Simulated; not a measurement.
# Cd3Zr, PBE: a self-consistent calculation at fixed positions

Program: an electronic-structure code (development build), plane waves with its own PAW datasets. The cell is strained, with displaced atoms. It was generated, and needn't be a real material.

## Input

Lengths are in Å, energies in eV and positions fractional. Keys for the starting density, mixing and convergence are left out.

```yaml
crystal:
  lattice:
    - [4.478404, 0.001593, 5.6e-05]
    - [0.001593, 4.473073, -0.001092]
    - [5.4e-05, -0.001065, 4.36757]
  atoms:
    - { symbol: Cd, position: [0.988806, 0.504313, 0.636083] }
    - { symbol: Cd, position: [0.472219, 0.937924, 0.52159] }
    - { symbol: Cd, position: [0.543288, 0.573778, 0.072511] }
    - { symbol: Zr, position: [0.956757, 0.01598, 0.065277] }
kpoints:
  mp_grid: { grid: [4, 4, 4], shift: [0.0, 0.0, 0.5] }
magnetization:
  spin_polarized: false
scf:
  occupations: { method: fermi_dirac }
  lower_state_search: "off"
hamiltonian:
  pseudopotentials: { kind: paw }
  xc: pbe
basis:
  ecutwfc: 420
```

## Result

- Free energy: -28946.6477 eV per cell, -7236.6619 eV per atom (its zero depends on the PAW datasets)
- Energy extrapolated to zero smearing: -28946.5954 eV per cell
- Valence electrons: 72
- k-points at the start of the run: 32
- Spin: not polarised

Electrons near each atom are the smooth valence density's integral over a sphere (radii in Å: Cd 1.40, Zr 1.40). The spheres may overlap, only waves up to 11 Å⁻¹ are summed, and the values aren't ionic charges.

| Atom | Electrons |
|---|---|
| Cd 1 | 18.86 |
| Cd 2 | 18.90 |
| Cd 3 | 18.96 |
| Zr 4 | 9.95 |

Long-wave Fourier components of the smooth valence density, as its integral over the cell times exp(-iG·r), in electrons:

| h k l | d, Å | Re | Im |
|---|---|---|---|
| 1 0 0 | 4.478 | -7.53 | 5.01 |
| 0 1 0 | 4.473 | -7.55 | 13.2 |
| 0 0 1 | 4.368 | -4.63 | 4.05 |
| 1 1 0 | 3.166 | -9.29 | -16.3 |
| 1 -1 0 | 3.164 | -8.02 | 6.54 |
| 1 0 1 | 3.127 | -0.23 | 18.7 |
| 1 0 -1 | 3.127 | -4.02 | -5.51 |
| 0 1 -1 | 3.126 | -10.7 | 5.25 |
| 0 1 1 | 3.124 | -7.62 | -6.12 |
| 1 1 -1 | 2.564 | 31.9 | 16.3 |
| 1 1 1 | 2.563 | 28.0 | -15.8 |
| 1 -1 1 | 2.563 | 36.1 | -15.6 |
| 1 -1 -1 | 2.562 | 31.6 | 19.2 |
| 2 0 0 | 2.239 | 32.5 | 1.66 |

This state isn't known to be the ground state.
